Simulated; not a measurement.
# S2Ir4, a composed functional: a self-consistent calculation at fixed positions

Program: an electronic-structure code (development build), plane waves with its own PAW datasets. The cell is a known structure type with other elements put in, at an estimated volume. It was generated, and needn't be a real material.

## Input

Lengths are in Å, energies in eV and positions fractional. Keys for the starting density, mixing and convergence are left out.

```yaml
crystal:
  lattice:
    - [0.0, 3.656201, 3.656201]
    - [3.656201, 0.0, 3.656201]
    - [3.656201, 3.656201, 0.0]
  atoms:
    - { symbol: S, position: [0.0, 0.0, 0.0] }
    - { symbol: S, position: [0.25, 0.25, 0.25] }
    - { symbol: Ir, position: [0.625, 0.625, 0.625] }
    - { symbol: Ir, position: [0.125, 0.625, 0.625] }
    - { symbol: Ir, position: [0.625, 0.625, 0.125] }
    - { symbol: Ir, position: [0.625, 0.125, 0.625] }
kpoints:
  mp_grid: { grid: [3, 3, 3], shift: [0, 0, 0] }
magnetization:
  spin_polarized: false
scf:
  occupations: { method: fermi_dirac, width: 0.116 }
hamiltonian:
  pseudopotentials: { kind: paw }
  xc: { preset: r2scan0, exx: 0.339 }
basis:
  ecutwfc: 500
```

## Result

The hybrid ran on the mesh above. Its free energy and density were then corrected to a 4×4×4 mesh, by adding the change that an r2SCAN run showed between the two meshes.

- Free energy: -49573.9849 eV per cell, -8262.3308 eV per atom (its zero depends on the PAW datasets)
- Valence electrons: 80
- k-points at the start of the run: 4
- Spin: not polarised

Electrons near each atom are the smooth valence density's integral over a sphere (radii in Å: S 1.32, Ir 1.40). The spheres may overlap, only waves up to 11 Å⁻¹ are summed, and the values aren't ionic charges.

| Atom | Electrons |
|---|---|
| S 1 | 4.90 |
| S 2 | 4.90 |
| Ir 3 | 16.14 |
| Ir 4 | 16.14 |
| Ir 5 | 16.14 |
| Ir 6 | 16.14 |

Long-wave Fourier components of the smooth valence density, as its integral over the cell times exp(-iG·r), in electrons:

| h k l | d, Å | Re | Im |
|---|---|---|---|
| 0 0 1 | 4.222 | -14.2 | 14.2 |
| 0 1 0 | 4.222 | -14.2 | 14.2 |
| 1 0 0 | 4.222 | -14.2 | 14.2 |
| 1 1 1 | 4.222 | -14.2 | -14.2 |
| 0 1 -1 | 2.585 | 3.53 | 0.00 |
| 1 0 -1 | 2.585 | 3.53 | 0.00 |
| 1 1 2 | 2.585 | 3.53 | 0.00 |
| 1 2 1 | 2.585 | 3.53 | 0.00 |
| 1 -1 0 | 2.585 | 3.53 | 0.00 |
| 2 1 1 | 2.585 | 3.53 | 0.00 |
| 0 1 2 | 2.205 | 10.7 | 10.7 |
| 0 2 1 | 2.205 | 10.7 | 10.7 |
| 1 0 2 | 2.205 | 10.7 | 10.7 |
| 1 1 -1 | 2.205 | 10.7 | -10.7 |

This state isn't known to be the ground state.
